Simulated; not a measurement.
# Al2Bi2Gd6, PBE: a self-consistent calculation at fixed positions

Program: an electronic-structure code (development build), plane waves with its own PAW datasets. The cell is a known structure type with other elements put in, at an estimated volume. It was generated, and needn't be a real material.

## Input

Lengths are in Å, energies in eV and positions fractional. Keys for the starting density, mixing and convergence are left out.

```yaml
crystal:
  lattice:
    - [5.16581272, 5.16581272, 0.0]
    - [0.0, 5.16581272, 5.16581272]
    - [5.16581272, 0.0, 5.16581272]
  atoms:
    - { symbol: Al, position: [0.25, 0.25, 0.25] }
    - { symbol: Al, position: [0.75, 0.75, 0.75] }
    - { symbol: Bi, position: [0.0, 0.0, 0.0] }
    - { symbol: Bi, position: [0.5, 0.5, 0.5] }
    - { symbol: Gd, position: [0.0, 0.5, 0.0], spin: 7.0 }
    - { symbol: Gd, position: [0.5, 0.0, 0.5], spin: -7.0 }
    - { symbol: Gd, position: [0.0, 0.0, 0.5], spin: 7.0 }
    - { symbol: Gd, position: [0.5, 0.5, 0.0], spin: -7.0 }
    - { symbol: Gd, position: [0.0, 0.5, 0.5], spin: 7.0 }
    - { symbol: Gd, position: [0.5, 0.0, 0.0], spin: -7.0 }
kpoints:
  mp_grid: { grid: [3, 3, 3], shift: [0.0, 0.0, 0.0] }
magnetization:
  spin_polarized: true
scf:
  occupations: { method: fermi_dirac }
hamiltonian:
  pseudopotentials: { kind: paw }
  xc: pbe
basis:
  ecutwfc: 420
```

## Result

- Free energy: -81860.9524 eV per cell, -8186.0952 eV per atom (its zero depends on the PAW datasets)
- Energy extrapolated to zero smearing: -81860.8032 eV per cell
- Valence electrons: 144
- k-points at the start of the run: 6
- Spin: collinear
- Total spin moment of the cell: about 0.0 μB

Electrons near each atom are the smooth valence density's integral over a sphere (radii in Å: Al 1.40, Bi 1.40, Gd 1.40). The spheres may overlap, only waves up to 11 Å⁻¹ are summed, and the values aren't ionic charges. The spin moments are the program's own, from other spheres that don't overlap.

| Atom | Electrons | Spin moment, μB |
|---|---|---|
| Al 1 | 2.91 | 0.00 |
| Al 2 | 2.91 | 0.00 |
| Bi 3 | 12.84 | 0.00 |
| Bi 4 | 12.84 | 0.00 |
| Gd 5 | 15.89 | 6.91 |
| Gd 6 | 15.89 | -6.91 |
| Gd 7 | 15.89 | 6.91 |
| Gd 8 | 15.89 | -6.91 |
| Gd 9 | 15.89 | 6.91 |
| Gd 10 | 15.89 | -6.91 |

Long-wave Fourier components of the smooth valence density, as its integral over the cell times exp(-iG·r), in electrons:

| h k l | d, Å | Re | Im |
|---|---|---|---|
| 0 1 1 | 5.166 | -9.33 | 0.00 |
| 1 0 1 | 5.166 | -9.33 | 0.00 |
| 1 1 0 | 5.166 | -9.33 | 0.00 |
| 0 1 -1 | 3.653 | -2.58 | 0.00 |
| 1 0 -1 | 3.653 | -2.59 | 0.00 |
| 1 1 2 | 3.653 | -2.58 | 0.00 |
| 1 2 1 | 3.653 | -2.58 | 0.00 |
| 1 -1 0 | 3.653 | -2.59 | 0.00 |
| 2 1 1 | 3.653 | -2.59 | 0.00 |
| 0 0 2 | 2.982 | 76.7 | 0.00 |
| 0 2 0 | 2.982 | 76.7 | 0.00 |
| 2 0 0 | 2.982 | 76.7 | 0.00 |
| 2 2 2 | 2.982 | 76.7 | 0.00 |
| 0 2 2 | 2.583 | 67.3 | 0.00 |

This state isn't known to be the ground state.
